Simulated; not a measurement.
# RbF3V, r2SCAN0: a self-consistent calculation at fixed positions

Program: an electronic-structure code (development build), plane waves with its own PAW datasets. The cell is strained, with displaced atoms. It was generated, and needn't be a real material.

## Input

Lengths are in Å, energies in eV and positions fractional. Keys for the starting density, mixing and convergence are left out.

```yaml
crystal:
  lattice:
    - [4.105148, -0.034643, -0.005884]
    - [-0.034643, 4.191653, 0.018563]
    - [-0.005884, 0.018563, 4.19364]
  atoms:
    - { symbol: Rb, position: [0.01128, 0.001472, 0.985163] }
    - { symbol: F, position: [0.479385, 0.480942, 0.007259] }
    - { symbol: F, position: [0.997959, 0.48657, 0.504518] }
    - { symbol: F, position: [0.505148, 0.99782, 0.514638] }
    - { symbol: V, position: [0.498466, 0.494169, 0.480691], spin: 2.0 }
kpoints:
  mp_grid: { grid: [3, 3, 3], shift: [0, 0, 0] }
magnetization:
  spin_polarized: true
scf:
  occupations: { method: fermi_dirac }
hamiltonian:
  pseudopotentials: { kind: paw }
  xc: r2scan0
basis:
  ecutwfc: 500
```

## Result

The hybrid ran on the mesh above. Its free energy and density were then corrected to a 5×4×4 mesh, by adding the change that an r2SCAN run showed between the two meshes.

- Free energy: -8628.8097 eV per cell, -1725.7619 eV per atom (its zero depends on the PAW datasets)
- Valence electrons: 43
- k-points at the start of the run: 14
- Spin: collinear
- Total spin moment of the cell: about 3.0 μB

Electrons near each atom are the smooth valence density's integral over a sphere (radii in Å: Rb 1.40, F 0.96, V 1.40). The spheres may overlap, only waves up to 11 Å⁻¹ are summed, and the values aren't ionic charges. The spin moments are the program's own, from other spheres that don't overlap.

| Atom | Electrons | Spin moment, μB |
|---|---|---|
| Rb 1 | 7.49 | 0.00 |
| F 2 | 6.80 | 0.03 |
| F 3 | 6.80 | 0.03 |
| F 4 | 6.79 | 0.03 |
| V 5 | 12.27 | 2.22 |

Long-wave Fourier components of the smooth valence density, as its integral over the cell times exp(-iG·r), in electrons:

| h k l | d, Å | Re | Im |
|---|---|---|---|
| 0 0 1 | 4.194 | -10.4 | -0.20 |
| 0 1 0 | 4.191 | -10.4 | -1.62 |
| 1 0 0 | 4.105 | -10.4 | -1.03 |
| 0 1 1 | 2.978 | 6.84 | 2.01 |
| 1 -1 0 | 2.957 | 6.89 | 0.23 |
| 0 1 -1 | 2.951 | 6.89 | -2.00 |
| 1 0 -1 | 2.937 | 6.80 | -2.45 |
| 1 0 1 | 2.929 | 6.71 | 0.12 |
| 1 1 0 | 2.908 | 6.58 | 0.98 |
| 1 -1 -1 | 2.426 | 10.3 | 0.90 |
| 1 -1 1 | 2.408 | 10.2 | -1.91 |
| 1 1 1 | 2.395 | 10.1 | -0.39 |
| 1 1 -1 | 2.385 | 9.85 | 2.39 |
| 0 0 2 | 2.097 | 20.7 | 0.46 |

This state isn't known to be the ground state. A hybrid can settle in a wrong state on a partly filled d or f shell, so these values are doubtful.
